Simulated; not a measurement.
# Tm2SO2, PBE: a self-consistent calculation at fixed positions

Program: an electronic-structure code (development build), plane waves with its own PAW datasets. The cell is disordered. It was generated, and needn't be a real material.

## Input

Lengths are in Å, energies in eV and positions fractional. Keys for the starting density, mixing and convergence are left out.

```yaml
crystal:
  lattice:
    - [4.862206, 0.022994, 0.231288]
    - [-0.266765, 4.635278, 0.399508]
    - [-0.010404, 0.093443, 3.97598]
  atoms:
    - { symbol: Tm, position: [0.396876, 0.042018, 0.170925] }
    - { symbol: Tm, position: [0.970773, 0.494386, 0.1366] }
    - { symbol: S, position: [0.642193, 0.827947, 0.684086] }
    - { symbol: O, position: [0.934959, 0.008625, 0.916064] }
    - { symbol: O, position: [0.803246, 0.501961, 0.641051] }
kpoints:
  mp_grid: { grid: [4, 4, 5], shift: [0.5, 0.0, 0.0] }
magnetization:
  spin_polarized: false
scf:
  occupations: { method: fermi_dirac }
  lower_state_search: "off"
hamiltonian:
  pseudopotentials: { kind: paw }
  xc: pbe
basis:
  ecutwfc: 420
```

## Result

- Free energy: -27860.0052 eV per cell, -5572.0010 eV per atom (its zero depends on the PAW datasets)
- Energy extrapolated to zero smearing: -27859.6748 eV per cell
- Valence electrons: 64
- k-points at the start of the run: 40
- Spin: not polarised

Electrons near each atom are the smooth valence density's integral over a sphere (radii in Å: Tm 1.40, S 1.32, O 0.95). The spheres may overlap, only waves up to 11 Å⁻¹ are summed, and the values aren't ionic charges.

| Atom | Electrons |
|---|---|
| Tm 1 | 21.03 |
| Tm 2 | 21.10 |
| S 3 | 5.80 |
| O 4 | 5.58 |
| O 5 | 5.75 |

Long-wave Fourier components of the smooth valence density, as the integral over the cell of the density times exp(-iG·r), in electrons:

| h k l | d, Å | Re | Im |
|---|---|---|---|
| 1 0 0 | 4.856 | 7.53 | 2.42 |
| 0 1 0 | 4.625 | 1.36 | -2.12 |
| 0 0 1 | 3.948 | 20.1 | -19.6 |
| 1 -1 0 | 3.443 | -23.4 | -15.2 |
| 1 1 0 | 3.263 | -31.5 | -13.2 |
| 0 1 1 | 3.184 | -3.00 | -5.21 |
| 1 0 1 | 3.142 | -4.75 | -3.77 |
| 1 0 -1 | 2.990 | 19.5 | -5.66 |
| 0 1 -1 | 2.850 | 8.67 | -1.71 |
| 1 1 1 | 2.667 | -15.5 | 21.0 |
| 1 -1 -1 | 2.658 | 1.42 | -24.0 |
| 1 -1 1 | 2.536 | -20.7 | 16.0 |
| 2 0 0 | 2.428 | 16.2 | 21.8 |
| 1 1 -1 | 2.386 | -6.00 | -21.7 |

This state isn't known to be the ground state. Spin polarisation was switched off, and a magnetic state may lie much lower.
